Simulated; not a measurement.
# Si2Pt2Th, r2SCAN: a self-consistent calculation at fixed positions

Program: an electronic-structure code (development build), plane waves with its own PAW datasets. The cell matches entry 1538199 of the Crystallography Open Database, at 0.998 times its volume per atom.

## Input

Lengths are in Å, energies in eV and positions fractional. Keys for the starting density, mixing and convergence are left out.

```yaml
crystal:
  lattice:
    - [0.0, 4.252215, 0.0]
    - [4.252215, 0.0, 0.0]
    - [2.126108, 2.126108, -4.888883]
  atoms:
    - { symbol: Si, position: [0.375, 0.375, 0.25] }
    - { symbol: Si, position: [0.625, 0.625, 0.75] }
    - { symbol: Pt, position: [0.75, 0.25, 0.5] }
    - { symbol: Pt, position: [0.25, 0.75, 0.5] }
    - { symbol: Th, position: [0.0, 0.0, 0.0] }
kpoints:
  mp_grid: { grid: [5, 5, 4], shift: [0.0, 0.0, 0.5] }
magnetization:
  spin_polarized: false
scf:
  occupations: { method: fermi_dirac }
  lower_state_search: "off"
hamiltonian:
  pseudopotentials: { kind: paw }
  xc: r2scan
basis:
  ecutwfc: 500
```

## Result

- Free energy: -39601.6191 eV per cell, -7920.3238 eV per atom (its zero depends on the PAW datasets)
- Energy extrapolated to zero smearing: -39601.5755 eV per cell
- Valence electrons: 56
- k-points at the start of the run: 30
- Spin: not polarised

Electrons near each atom are the smooth valence density's integral over a sphere (radii in Å: Si 1.40, Pt 1.40, Th 1.40). The spheres may overlap, only waves up to 11 Å⁻¹ are summed, and the values aren't ionic charges.

| Atom | Electrons |
|---|---|
| Si 1 | 3.85 |
| Si 2 | 3.85 |
| Pt 3 | 17.33 |
| Pt 4 | 17.33 |
| Th 5 | 8.49 |

Long-wave Fourier components of the smooth valence density, as its integral over the cell times exp(-iG·r), in electrons:

| h k l | d, Å | Re | Im |
|---|---|---|---|
| 0 0 1 | 4.889 | -21.9 | 0.00 |
| 0 1 0 | 3.899 | 3.15 | 0.00 |
| 0 1 1 | 3.899 | 3.15 | 0.00 |
| 1 0 0 | 3.899 | 3.15 | 0.00 |
| 1 0 1 | 3.899 | 3.15 | 0.00 |
| 1 1 1 | 3.007 | -16.0 | 0.00 |
| 1 -1 0 | 3.007 | -16.0 | 0.00 |
| 0 1 2 | 2.587 | 3.47 | 0.00 |
| 1 0 2 | 2.587 | 3.47 | 0.00 |
| 1 0 -1 | 2.587 | 3.47 | 0.00 |
| 0 1 -1 | 2.587 | 3.47 | 0.00 |
| 1 1 0 | 2.561 | 21.0 | 0.00 |
| 1 -1 1 | 2.561 | 21.0 | 0.00 |
| 1 -1 -1 | 2.561 | 21.0 | 0.00 |

This state isn't known to be the ground state.
